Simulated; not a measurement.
# C4La2B4, PBE: a self-consistent calculation at fixed positions

Program: an electronic-structure code (development build), plane waves with its own PAW datasets. The cell matches entry 2107218 of the Crystallography Open Database, at 0.988 times its volume per atom.

## Input

Lengths are in Å, energies in eV and positions fractional. Keys for the starting density, mixing and convergence are left out.

```yaml
crystal:
  lattice:
    - [3.806933, 0.0, 0.0]
    - [0.0, 3.806933, 0.0]
    - [0.0, 0.0, 7.892877]
  atoms:
    - { symbol: C, position: [0.173, 0.5, 0.25] }
    - { symbol: C, position: [0.5, 0.827, 0.75] }
    - { symbol: C, position: [0.827, 0.5, 0.25] }
    - { symbol: C, position: [0.5, 0.173, 0.75] }
    - { symbol: La, position: [0.0, 0.0, 0.0] }
    - { symbol: La, position: [0.0, 0.0, 0.5] }
    - { symbol: B, position: [0.5, 0.226, 0.25] }
    - { symbol: B, position: [0.226, 0.5, 0.75] }
    - { symbol: B, position: [0.5, 0.774, 0.25] }
    - { symbol: B, position: [0.774, 0.5, 0.75] }
kpoints:
  mp_grid: { grid: [5, 5, 3], shift: [0.0, 0.0, 0.0] }
magnetization:
  spin_polarized: false
scf:
  occupations: { method: fermi_dirac }
  lower_state_search: "off"
hamiltonian:
  pseudopotentials: { kind: paw }
  xc: pbe
basis:
  ecutwfc: 420
```

## Result

- Free energy: -14130.2154 eV per cell, -1413.0215 eV per atom (its zero depends on the PAW datasets)
- Energy extrapolated to zero smearing: -14130.1643 eV per cell
- Valence electrons: 50
- k-points at the start of the run: 12
- Spin: not polarised

Electrons near each atom are the smooth valence density's integral over a sphere (radii in Å: C 1.06, La 1.40, B 1.15). The spheres may overlap, only waves up to 11 Å⁻¹ are summed, and the values aren't ionic charges.

| Atom | Electrons |
|---|---|
| C 1 | 4.59 |
| C 2 | 4.59 |
| C 3 | 4.59 |
| C 4 | 4.59 |
| La 5 | 8.33 |
| La 6 | 8.33 |
| B 7 | 3.51 |
| B 8 | 3.51 |
| B 9 | 3.51 |
| B 10 | 3.51 |

Long-wave Fourier components of the smooth valence density, as its integral over the cell times exp(-iG·r), in electrons:

| h k l | d, Å | Re | Im |
|---|---|---|---|
| 0 0 2 | 3.946 | -7.74 | 0.00 |
| 0 1 0 | 3.807 | 5.08 | 0.00 |
| 1 0 0 | 3.807 | 5.08 | 0.00 |
| 0 1 1 | 3.429 | 0.00 | 3.78 |
| 0 1 -1 | 3.429 | 0.00 | -3.78 |
| 1 0 1 | 3.429 | 0.00 | -3.78 |
| 1 0 -1 | 3.429 | 0.00 | 3.78 |
| 0 1 2 | 2.740 | 11.1 | 0.00 |
| 0 1 -2 | 2.740 | 11.1 | 0.00 |
| 1 0 2 | 2.740 | 11.1 | 0.00 |
| 1 0 -2 | 2.740 | 11.1 | 0.00 |
| 1 1 0 | 2.692 | 1.65 | 0.00 |
| 1 -1 0 | 2.692 | 1.65 | 0.00 |
| 1 1 2 | 2.224 | 7.64 | 0.00 |

This state isn't known to be the ground state.
